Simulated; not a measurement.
# YbTl, a composed functional +U: a self-consistent calculation at fixed positions

Program: an electronic-structure code (development build), plane waves with its own PAW datasets. The cell matches entry 1527557 of the Crystallography Open Database, at 1.000 times its volume per atom.

## Input

Lengths are in Å, energies in eV and positions fractional. Keys for the starting density, mixing and convergence are left out.

```yaml
crystal:
  lattice:
    - [3.8260137, 0.0, 0.0]
    - [0.0, 3.8260137, 0.0]
    - [0.0, 0.0, 3.8260137]
  atoms:
    - { symbol: Yb, position: [0.5, 0.5, 0.5] }
    - { symbol: Tl, position: [0.0, 0.0, 0.0] }
kpoints:
  mp_grid: { grid: [5, 5, 5], shift: [0.5, 0.5, 0.5] }
magnetization:
  spin_polarized: false
scf:
  occupations: { method: fermi_dirac }
hamiltonian:
  pseudopotentials: { kind: paw }
  xc: { exchange: rpbe, correlation: vwn5 }
  hubbard:
    projectors: all-electron-ortho-atomic
    sites: [{ species: Yb, l: f, u_eff: 5.03 }]
basis:
  ecutwfc: 420
```

## Result

- Free energy: -25445.9706 eV per cell, -12722.9853 eV per atom (its zero depends on the PAW datasets)
- Energy extrapolated to zero smearing: -25445.9486 eV per cell
- Valence electrons: 37
- k-points at the start of the run: 10
- Spin: not polarised

Electrons near each atom are the smooth valence density's integral over a sphere (radii in Å: Yb 1.40, Tl 1.40). The spheres may overlap, only waves up to 11 Å⁻¹ are summed, and the values aren't ionic charges.

| Atom | Electrons |
|---|---|
| Yb 1 | 22.12 |
| Tl 2 | 11.43 |

Eigenvalues of the Hubbard occupation matrices (for one spin):

- Yb 1 4f: 0.99 1.00 1.00 1.00 1.00 1.00 1.00

Long-wave Fourier components of the smooth valence density, as its integral over the cell times exp(-iG·r), in electrons:

| h k l | d, Å | Re | Im |
|---|---|---|---|
| 0 0 1 | 3.826 | -9.95 | 0.00 |
| 0 1 0 | 3.826 | -9.95 | 0.00 |
| 1 0 0 | 3.826 | -9.95 | 0.00 |
| 0 1 1 | 2.705 | 21.6 | 0.00 |
| 0 1 -1 | 2.705 | 21.6 | 0.00 |
| 1 0 1 | 2.705 | 21.6 | 0.00 |
| 1 0 -1 | 2.705 | 21.6 | 0.00 |
| 1 1 0 | 2.705 | 21.6 | 0.00 |
| 1 -1 0 | 2.705 | 21.6 | 0.00 |
| 1 1 1 | 2.209 | -8.86 | 0.00 |
| 1 1 -1 | 2.209 | -8.86 | 0.00 |
| 1 -1 1 | 2.209 | -8.86 | 0.00 |
| 1 -1 -1 | 2.209 | -8.86 | 0.00 |
| 0 0 2 | 1.913 | 14.9 | 0.00 |

This state isn't known to be the ground state.
